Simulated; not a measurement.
# Li3TbBi2, RPBE: a self-consistent calculation at fixed positions

Program: an electronic-structure code (development build), plane waves with its own PAW datasets. The cell is strained, with displaced atoms. It was generated, and needn't be a real material.

## Input

Lengths are in Å, energies in eV and positions fractional. Keys for the starting density, mixing and convergence are left out.

```yaml
crystal:
  lattice:
    - [4.4465, 0.146308, 0.01603]
    - [-2.096543, 3.933086, -0.051541]
    - [0.025379, -0.079569, 7.375264]
  atoms:
    - { symbol: Li, position: [0.346836, 0.650754, 0.660449] }
    - { symbol: Li, position: [0.698106, 0.341968, 0.331504] }
    - { symbol: Li, position: [0.028835, 0.984375, 0.520884] }
    - { symbol: Tb, position: [0.024908, 0.982191, 0.976121] }
    - { symbol: Bi, position: [0.283432, 0.602438, 0.25702] }
    - { symbol: Bi, position: [0.684705, 0.290936, 0.756254] }
kpoints:
  mp_grid: { grid: [5, 5, 3], shift: [0.5, 0.5, 0.0] }
magnetization:
  spin_polarized: false
scf:
  occupations: { method: fermi_dirac }
  lower_state_search: "off"
hamiltonian:
  pseudopotentials: { kind: paw }
  xc: rpbe
basis:
  ecutwfc: 420
```

## Result

- Free energy: -35393.4929 eV per cell, -5898.9155 eV per atom (its zero depends on the PAW datasets)
- Energy extrapolated to zero smearing: -35393.0609 eV per cell
- Valence electrons: 58
- k-points at the start of the run: 38
- Spin: not polarised

Electrons near each atom are the smooth valence density's integral over a sphere (radii in Å: Li 1.40, Tb 1.40, Bi 1.40). The spheres may overlap, only waves up to 11 Å⁻¹ are summed, and the values aren't ionic charges.

| Atom | Electrons |
|---|---|
| Li 1 | 2.86 |
| Li 2 | 2.94 |
| Li 3 | 2.59 |
| Tb 4 | 16.86 |
| Bi 5 | 13.04 |
| Bi 6 | 13.10 |

Long-wave Fourier components of the smooth valence density, as its integral over the cell times exp(-iG·r), in electrons:

| h k l | d, Å | Re | Im |
|---|---|---|---|
| 0 0 1 | 7.374 | 11.5 | 2.82 |
| 0 1 0 | 3.999 | 2.68 | -2.07 |
| 1 0 0 | 3.993 | 7.70 | -2.92 |
| 1 -1 0 | 3.780 | 1.16 | -0.98 |
| 0 0 2 | 3.687 | -6.57 | 4.93 |
| 0 1 -1 | 3.548 | 0.70 | -6.70 |
| 1 0 -1 | 3.517 | 25.8 | -0.93 |
| 1 0 1 | 3.506 | -2.54 | -0.96 |
| 0 1 1 | 3.483 | 23.4 | 7.76 |
| 1 -1 1 | 3.387 | 22.3 | -4.28 |
| 1 -1 -1 | 3.340 | -0.17 | -2.91 |
| 0 1 -2 | 2.741 | 17.9 | 1.85 |
| 1 0 -2 | 2.714 | 19.0 | -4.55 |
| 1 0 2 | 2.704 | 14.4 | 1.02 |

This state isn't known to be the ground state.
